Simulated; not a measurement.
# Pt4In2Sr4, r2SCAN: a self-consistent calculation at fixed positions

Program: an electronic-structure code (development build), plane waves with its own PAW datasets. The cell is strained, with displaced atoms. It was generated, and needn't be a real material.

## Input

Lengths are in Å, energies in eV and positions fractional. Keys for the starting density, mixing and convergence are left out.

```yaml
crystal:
  lattice:
    - [5.058096, 2.968217, -0.007572]
    - [5.052284, -2.958254, -0.002395]
    - [1.870568, 0.008823, -7.956046]
  atoms:
    - { symbol: Pt, position: [0.308963, 0.973118, 0.009183] }
    - { symbol: Pt, position: [0.042231, 0.712531, 0.518135] }
    - { symbol: Pt, position: [0.711057, 0.981665, 0.976009] }
    - { symbol: Pt, position: [0.069223, 0.238678, 0.54616] }
    - { symbol: In, position: [0.08194, 0.901668, 0.746976] }
    - { symbol: In, position: [0.822209, 0.149473, 0.227584] }
    - { symbol: Sr, position: [0.513739, 0.215839, 0.630704] }
    - { symbol: Sr, position: [0.788853, 0.499996, 0.868804] }
    - { symbol: Sr, position: [0.478087, 0.81993, 0.356773] }
    - { symbol: Sr, position: [0.193198, 0.454844, 0.161277] }
kpoints:
  mp_grid: { grid: [4, 4, 3], shift: [0.0, 0.0, 0.5] }
magnetization:
  spin_polarized: false
scf:
  occupations: { method: fermi_dirac, width: 0.0268 }
  lower_state_search: "off"
hamiltonian:
  pseudopotentials: { kind: paw }
  xc: r2scan
basis:
  ecutwfc: 500
```

## Result

- Free energy: -75596.9045 eV per cell, -7559.6905 eV per atom (its zero depends on the PAW datasets)
- Energy extrapolated to zero smearing: -75596.8988 eV per cell
- Valence electrons: 138
- k-points at the start of the run: 26
- Spin: not polarised

Electrons near each atom are the smooth valence density's integral over a sphere (radii in Å: Pt 1.40, In 1.40, Sr 1.40). The spheres may overlap, only waves up to 11 Å⁻¹ are summed, and the values aren't ionic charges.

| Atom | Electrons |
|---|---|
| Pt 1 | 17.19 |
| Pt 2 | 17.13 |
| Pt 3 | 17.33 |
| Pt 4 | 17.30 |
| In 5 | 12.11 |
| In 6 | 11.57 |
| Sr 7 | 8.18 |
| Sr 8 | 8.14 |
| Sr 9 | 8.15 |
| Sr 10 | 8.09 |

Long-wave Fourier components of the smooth valence density, as its integral over the cell times exp(-iG·r), in electrons:

| h k l | d, Å | Re | Im |
|---|---|---|---|
| 0 0 1 | 7.954 | 1.19 | 6.86 |
| 1 0 0 | 5.080 | 22.8 | -5.59 |
| 0 1 0 | 5.073 | 32.6 | -1.10 |
| 1 1 0 | 4.920 | -1.51 | 2.30 |
| 1 1 1 | 4.695 | -4.15 | -2.94 |
| 1 0 1 | 4.536 | -21.6 | 21.7 |
| 0 1 1 | 4.524 | 17.2 | 5.28 |
| 0 1 -1 | 4.067 | 23.1 | -0.50 |
| 1 0 -1 | 4.066 | -24.5 | 3.42 |
| 0 0 2 | 3.977 | 27.3 | -10.5 |
| 1 1 -1 | 3.811 | -2.79 | -4.72 |
| 1 1 2 | 3.513 | -12.9 | -2.27 |
| 1 0 2 | 3.332 | -11.4 | -19.0 |
| 0 1 2 | 3.325 | -5.08 | 7.32 |

This state isn't known to be the ground state.
